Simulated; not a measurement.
# Zn2P2Sr, HSE06: a self-consistent calculation at fixed positions

Program: an electronic-structure code (development build), plane waves with its own PAW datasets. The cell is a known structure type with other elements put in, at an estimated volume. It was generated, and needn't be a real material.

## Input

Lengths are in Å, energies in eV and positions fractional. Keys for the starting density, mixing and convergence are left out.

```yaml
crystal:
  lattice:
    - [2.081404, 3.605097, 0.0]
    - [-2.081404, 3.605097, 0.0]
    - [0.0, 0.0, 7.04729]
  atoms:
    - { symbol: Zn, position: [0.3333, 0.3334, 0.6318] }
    - { symbol: Zn, position: [0.6667, 0.6666, 0.3682] }
    - { symbol: P, position: [0.3333, 0.3334, 0.2606] }
    - { symbol: P, position: [0.6667, 0.6666, 0.7394] }
    - { symbol: Sr, position: [0.0, 0.0, 0.0] }
kpoints:
  mp_grid: { grid: [3, 3, 2], shift: [0, 0, 0] }
magnetization:
  spin_polarized: false
scf:
  occupations: { method: fermi_dirac }
hamiltonian:
  pseudopotentials: { kind: paw }
  xc: hse06
basis:
  ecutwfc: 420
```

## Result

The hybrid ran on the mesh above. Its free energy and density were then corrected to a 5×5×3 mesh, by adding the change that a PBE run showed between the two meshes.

- Free energy: -11700.8321 eV per cell, -2340.1664 eV per atom (its zero depends on the PAW datasets)
- Valence electrons: 44
- k-points at the start of the run: 8
- Spin: not polarised

Electrons near each atom are the smooth valence density's integral over a sphere (radii in Å: Zn 1.40, P 1.39, Sr 1.40). The spheres may overlap, only waves up to 11 Å⁻¹ are summed, and the values aren't ionic charges.

| Atom | Electrons |
|---|---|
| Zn 1 | 11.20 |
| Zn 2 | 11.20 |
| P 3 | 4.63 |
| P 4 | 4.63 |
| Sr 5 | 8.06 |

Long-wave Fourier components of the smooth valence density, as its integral over the cell times exp(-iG·r), in electrons:

| h k l | d, Å | Re | Im |
|---|---|---|---|
| 0 0 1 | 7.047 | -7.18 | 0.00 |
| 0 1 0 | 3.605 | -6.18 | 0.00 |
| 1 0 0 | 3.605 | -6.18 | 0.00 |
| 1 1 0 | 3.605 | -6.18 | 0.00 |
| 0 0 2 | 3.524 | -1.01 | 0.00 |
| 0 1 1 | 3.209 | 18.5 | 0.00 |
| 0 1 -1 | 3.209 | 3.52 | 0.00 |
| 1 0 1 | 3.209 | 18.5 | 0.00 |
| 1 0 -1 | 3.209 | 3.51 | 0.00 |
| 1 1 1 | 3.209 | 3.51 | 0.00 |
| 1 1 -1 | 3.209 | 18.5 | 0.00 |
| 0 1 2 | 2.520 | -7.50 | 0.00 |
| 0 1 -2 | 2.520 | 18.3 | 0.00 |
| 1 0 2 | 2.520 | -7.51 | 0.00 |

This state isn't known to be the ground state.
